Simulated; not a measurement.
# B5W2, RPBE with spin-orbit coupling: a self-consistent calculation at fixed positions

Program: an electronic-structure code (development build), plane waves with its own PAW datasets. The cell matches entry 1511558 of the Crystallography Open Database, at 1.001 times its volume per atom.

## Input

Lengths are in Å, energies in eV and positions fractional. Keys for the starting density, mixing and convergence are left out.

```yaml
crystal:
  lattice:
    - [1.50596734, 0.86946982, 6.97883571]
    - [-1.50596734, 0.86946982, 6.97883571]
    - [0.0, -1.73893964, 6.97883571]
  atoms:
    - { symbol: B, position: [0.186, 0.186, 0.186] }
    - { symbol: B, position: [0.814, 0.814, 0.814] }
    - { symbol: B, position: [0.333, 0.333, 0.333] }
    - { symbol: B, position: [0.667, 0.667, 0.667] }
    - { symbol: B, position: [0.5, 0.5, 0.5] }
    - { symbol: W, position: [0.075, 0.075, 0.075], spin: 1, spin_axis: [0.0, -0.24178, 0.97033] }
    - { symbol: W, position: [0.925, 0.925, 0.925], spin: 1, spin_axis: [0.0, -0.24178, 0.97033] }
kpoints:
  mp_grid: { grid: [7, 7, 7], shift: [0.0, 0.0, 0.0] }
magnetization:
  noncollinear: true
  spin_orbit: true
scf:
  occupations: { method: gaussian, width: 0.1547 }
hamiltonian:
  pseudopotentials: { kind: paw_fr }
  xc: rpbe
basis:
  ecutwfc: 420
```

## Result

- Free energy: -21626.9447 eV per cell, -3089.5635 eV per atom (its zero depends on the PAW datasets)
- Energy extrapolated to zero smearing: -21626.9341 eV per cell
- Valence electrons: 43
- k-points at the start of the run: 100
- Spin: spinor wavefunctions, with every site's spin moment under 0.01 μB

Electrons near each atom are the smooth valence density's integral over a sphere (radii in Å: B 1.15, W 1.40). The spheres may overlap, only waves up to 11 Å⁻¹ are summed, and the values aren't ionic charges.

| Atom | Electrons |
|---|---|
| B 1 | 3.79 |
| B 2 | 3.79 |
| B 3 | 3.72 |
| B 4 | 3.72 |
| B 5 | 3.74 |
| W 6 | 13.05 |
| W 7 | 13.05 |

Long-wave Fourier components of the smooth valence density, as its integral over the cell times exp(-iG·r), in electrons:

| h k l | d, Å | Re | Im |
|---|---|---|---|
| 1 1 1 | 6.979 | 1.62 | 0.00 |
| 2 2 2 | 3.489 | -8.74 | 0.00 |
| 0 1 0 | 2.588 | 9.54 | 0.00 |
| 1 0 0 | 2.588 | 9.54 | 0.00 |
| 0 0 1 | 2.588 | 9.54 | 0.00 |
| 0 1 1 | 2.531 | 5.41 | 0.00 |
| 1 0 1 | 2.531 | 5.41 | 0.00 |
| 1 1 0 | 2.531 | 5.41 | 0.00 |
| 1 2 1 | 2.335 | -3.30 | 0.00 |
| 2 1 1 | 2.335 | -3.30 | 0.00 |
| 1 1 2 | 2.335 | -3.30 | 0.00 |
| 3 3 3 | 2.326 | -4.58 | 0.00 |
| 1 2 2 | 2.214 | -6.88 | 0.00 |
| 2 1 2 | 2.214 | -6.88 | 0.00 |

This state isn't known to be the ground state.
